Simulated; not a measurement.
# ReCr, a composed functional: a self-consistent calculation at fixed positions

Program: an electronic-structure code (development build), plane waves with its own PAW datasets. The cell is a known structure type with other elements put in, then strained and with its atoms displaced. It was generated, and needn't be a real material.

## Input

Lengths are in Å, energies in eV and positions fractional. Keys for the starting density, mixing and convergence are left out.

```yaml
crystal:
  lattice:
    - [3.090409, -0.006303, 0.036764]
    - [-0.006303, 3.119228, -0.019186]
    - [0.036764, -0.019186, 3.073004]
  atoms:
    - { symbol: Re, position: [0.954739, 0.004452, 0.981369] }
    - { symbol: Cr, position: [0.496044, 0.503242, 0.485341] }
kpoints:
  mp_grid: { grid: [4, 4, 4], shift: [0, 0, 0] }
magnetization:
  spin_polarized: false
scf:
  occupations: { method: methfessel_paxton, width: 0.0262 }
hamiltonian:
  pseudopotentials: { kind: paw }
  xc:
    exchange: hjs_pbesol
    correlation: pbesol
    exx: { coeff: 0.207, omega: 0.196 }
basis:
  ecutwfc: 420
```

## Result

The hybrid ran on the mesh above. Its free energy and density were then corrected to a 6×6×6 mesh, by adding the change that a PBEsol run showed between the two meshes.

- Free energy: -14119.8109 eV per cell, -7059.9055 eV per atom (its zero depends on the PAW datasets)
- Valence electrons: 29
- k-points at the start of the run: 36
- Spin: not polarised

Electrons near each atom are the smooth valence density's integral over a sphere (radii in Å: Re 1.40, Cr 1.40). The spheres may overlap, only waves up to 11 Å⁻¹ are summed, and the values aren't ionic charges.

| Atom | Electrons |
|---|---|
| Re 1 | 13.57 |
| Cr 2 | 13.67 |

Long-wave Fourier components of the smooth valence density, as its integral over the cell times exp(-iG·r), in electrons:

| h k l | d, Å | Re | Im |
|---|---|---|---|
| 0 1 0 | 3.119 | -1.09 | -0.05 |
| 1 0 0 | 3.090 | -1.46 | 2.17 |
| 0 0 1 | 3.072 | -1.15 | 0.11 |
| 1 0 1 | 2.205 | 12.0 | 2.91 |
| 0 1 -1 | 2.202 | 12.4 | -1.57 |
| 1 -1 0 | 2.199 | 12.2 | 1.94 |
| 1 1 0 | 2.191 | 12.2 | 1.36 |
| 0 1 1 | 2.175 | 12.2 | 0.97 |
| 1 0 -1 | 2.153 | 12.0 | 0.38 |
| 1 -1 1 | 1.810 | -2.40 | 0.73 |
| 1 1 1 | 1.791 | -2.35 | 0.75 |
| 1 1 -1 | 1.777 | -2.15 | 0.98 |
| 1 -1 -1 | 1.767 | -2.20 | 0.93 |
| 0 2 0 | 1.560 | 7.14 | -0.33 |

This state isn't known to be the ground state.
